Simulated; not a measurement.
# Cu4Cl4O2, PBE: a self-consistent calculation at fixed positions

Program: an electronic-structure code (development build), plane waves with its own PAW datasets. The cell is disordered. It was generated, and needn't be a real material.

## Input

Lengths are in Å, energies in eV and positions fractional. Keys for the starting density, mixing and convergence are left out.

```yaml
crystal:
  lattice:
    - [6.182957, 1.594232, 0.137209]
    - [0.305323, 5.169277, -0.103449]
    - [0.126565, 0.640159, 5.541625]
  atoms:
    - { symbol: Cu, position: [0.532899, 0.734761, 0.601126] }
    - { symbol: Cu, position: [0.39958, 0.805751, 0.107684] }
    - { symbol: Cu, position: [0.5399, 0.26742, 0.92991] }
    - { symbol: Cu, position: [0.009586, 0.079173, 0.840553] }
    - { symbol: Cl, position: [0.816916, 0.776789, 0.212527] }
    - { symbol: Cl, position: [0.193527, 0.599437, 0.477123] }
    - { symbol: Cl, position: [0.132643, 0.360501, 0.142074] }
    - { symbol: Cl, position: [0.619829, 0.214626, 0.428366] }
    - { symbol: O, position: [0.249165, 0.154469, 0.50012] }
    - { symbol: O, position: [0.878783, 0.768397, 0.65676] }
kpoints:
  mp_grid: { grid: [3, 4, 3], shift: [0.0, 0.5, 0.0] }
magnetization:
  spin_polarized: false
scf:
  occupations: { method: fermi_dirac }
  lower_state_search: "off"
hamiltonian:
  pseudopotentials: { kind: paw }
  xc: pbe
basis:
  ecutwfc: 420
```

## Result

- Free energy: -31940.8796 eV per cell, -3194.0880 eV per atom (its zero depends on the PAW datasets)
- Energy extrapolated to zero smearing: -31940.7382 eV per cell
- Valence electrons: 116
- k-points at the start of the run: 18
- Spin: not polarised

Electrons near each atom are the smooth valence density's integral over a sphere (radii in Å: Cu 1.40, Cl 1.28, O 0.95). The spheres may overlap, only waves up to 11 Å⁻¹ are summed, and the values aren't ionic charges.

| Atom | Electrons |
|---|---|
| Cu 1 | 17.99 |
| Cu 2 | 17.95 |
| Cu 3 | 17.91 |
| Cu 4 | 17.88 |
| Cl 5 | 6.10 |
| Cl 6 | 6.06 |
| Cl 7 | 6.11 |
| Cl 8 | 6.07 |
| O 9 | 5.32 |
| O 10 | 5.32 |

Long-wave Fourier components of the smooth valence density, as its integral over the cell times exp(-iG·r), in electrons:

| h k l | d, Å | Re | Im |
|---|---|---|---|
| 1 0 0 | 6.075 | -22.7 | -5.56 |
| 0 0 1 | 5.548 | 10.2 | 12.8 |
| 0 1 0 | 4.916 | 15.2 | 7.79 |
| 1 1 0 | 4.550 | 9.85 | -12.6 |
| 1 0 1 | 4.192 | -10.4 | 2.03 |
| 1 0 -1 | 4.008 | 8.31 | -9.32 |
| 0 1 1 | 3.831 | 18.3 | -9.02 |
| 1 1 1 | 3.716 | 17.5 | 16.3 |
| 0 1 -1 | 3.545 | 0.21 | -25.7 |
| 1 -1 0 | 3.359 | 8.88 | 11.5 |
| 1 1 -1 | 3.349 | 14.1 | -8.79 |
| 2 0 0 | 3.037 | 35.8 | -2.85 |
| 2 1 0 | 3.023 | -15.7 | 6.51 |
| 1 -1 -1 | 2.910 | -7.95 | -29.6 |

This state isn't known to be the ground state.
